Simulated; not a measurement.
# Te4Cu2Ga2, PBEsol with spin-orbit coupling: a self-consistent calculation at fixed positions

Program: an electronic-structure code (development build), plane waves with its own PAW datasets. The cell is a crystal's, with a point defect. It was generated, and needn't be a real material.

## Input

Lengths are in Å, energies in eV and positions fractional. Keys for the starting density, mixing and convergence are left out.

```yaml
crystal:
  lattice:
    - [0.05607, 6.146089, 0.085512]
    - [6.232983, 0.05607, -0.121767]
    - [3.265501, 3.016124, -6.006986]
  atoms:
    - { symbol: Te, position: [0.992485, 0.023021, 0.997425] }
    - { symbol: Cu, position: [0.751418, 0.242957, 0.498855], spin: 1, spin_axis: [0.43698, 0.40361, -0.80383] }
    - { symbol: Te, position: [0.368292, 0.367291, 0.734636] }
    - { symbol: Te, position: [0.634721, 0.102206, 0.244008] }
    - { symbol: Te, position: [0.861003, 0.87429, 0.737701] }
    - { symbol: Cu, position: [0.11639, 0.633883, 0.275493], spin: 1, spin_axis: [0.43698, 0.40361, -0.80383] }
    - { symbol: Ga, position: [0.503085, 0.498635, 0.002383] }
    - { symbol: Ga, position: [0.264987, 0.755301, 0.505052] }
kpoints:
  mp_grid: { grid: [3, 4, 3], shift: [0.0, 0.5, 0.5] }
magnetization:
  noncollinear: true
  spin_orbit: true
scf:
  occupations: { method: fermi_dirac }
hamiltonian:
  pseudopotentials: { kind: paw_fr }
  xc: pbesol
basis:
  ecutwfc: 420
```

## Result

- Free energy: -48276.9236 eV per cell, -6034.6155 eV per atom (its zero depends on the PAW datasets)
- Energy extrapolated to zero smearing: -48276.8710 eV per cell
- Valence electrons: 128
- k-points at the start of the run: 36
- Spin: spinor wavefunctions, with every site's spin moment under 0.01 μB

Electrons near each atom are the smooth valence density's integral over a sphere (radii in Å: Te 1.40, Cu 1.40, Ga 1.40). The spheres may overlap, only waves up to 11 Å⁻¹ are summed, and the values aren't ionic charges.

| Atom | Electrons |
|---|---|
| Te 1 | 14.36 |
| Cu 2 | 18.41 |
| Te 3 | 14.28 |
| Te 4 | 14.33 |
| Te 5 | 14.20 |
| Cu 6 | 18.20 |
| Ga 7 | 11.92 |
| Ga 8 | 12.12 |

Long-wave Fourier components of the smooth valence density, as the integral over the cell of the density times exp(-iG·r), in electrons:

| h k l | d, Å | Re | Im |
|---|---|---|---|
| 0 0 1 | 5.984 | -8.71 | -3.59 |
| 0 1 1 | 5.618 | 7.80 | 3.47 |
| 1 0 0 | 5.530 | 4.65 | 5.60 |
| 0 1 0 | 5.436 | 2.24 | -3.31 |
| 1 0 1 | 5.403 | -1.09 | -6.96 |
| 1 1 1 | 4.416 | 0.13 | -5.84 |
| 1 -1 0 | 4.333 | -8.93 | 5.11 |
| 1 -1 -1 | 3.592 | 46.5 | -46.4 |
| 1 1 2 | 3.567 | 48.0 | -48.1 |
| 1 1 0 | 3.540 | 42.9 | 45.7 |
| 1 -1 1 | 3.432 | 44.7 | 46.5 |
| 0 1 2 | 3.422 | -0.96 | -14.7 |
| 1 0 -1 | 3.390 | 1.87 | 1.42 |
| 1 0 2 | 3.303 | -1.14 | 13.1 |

This state isn't known to be the ground state.
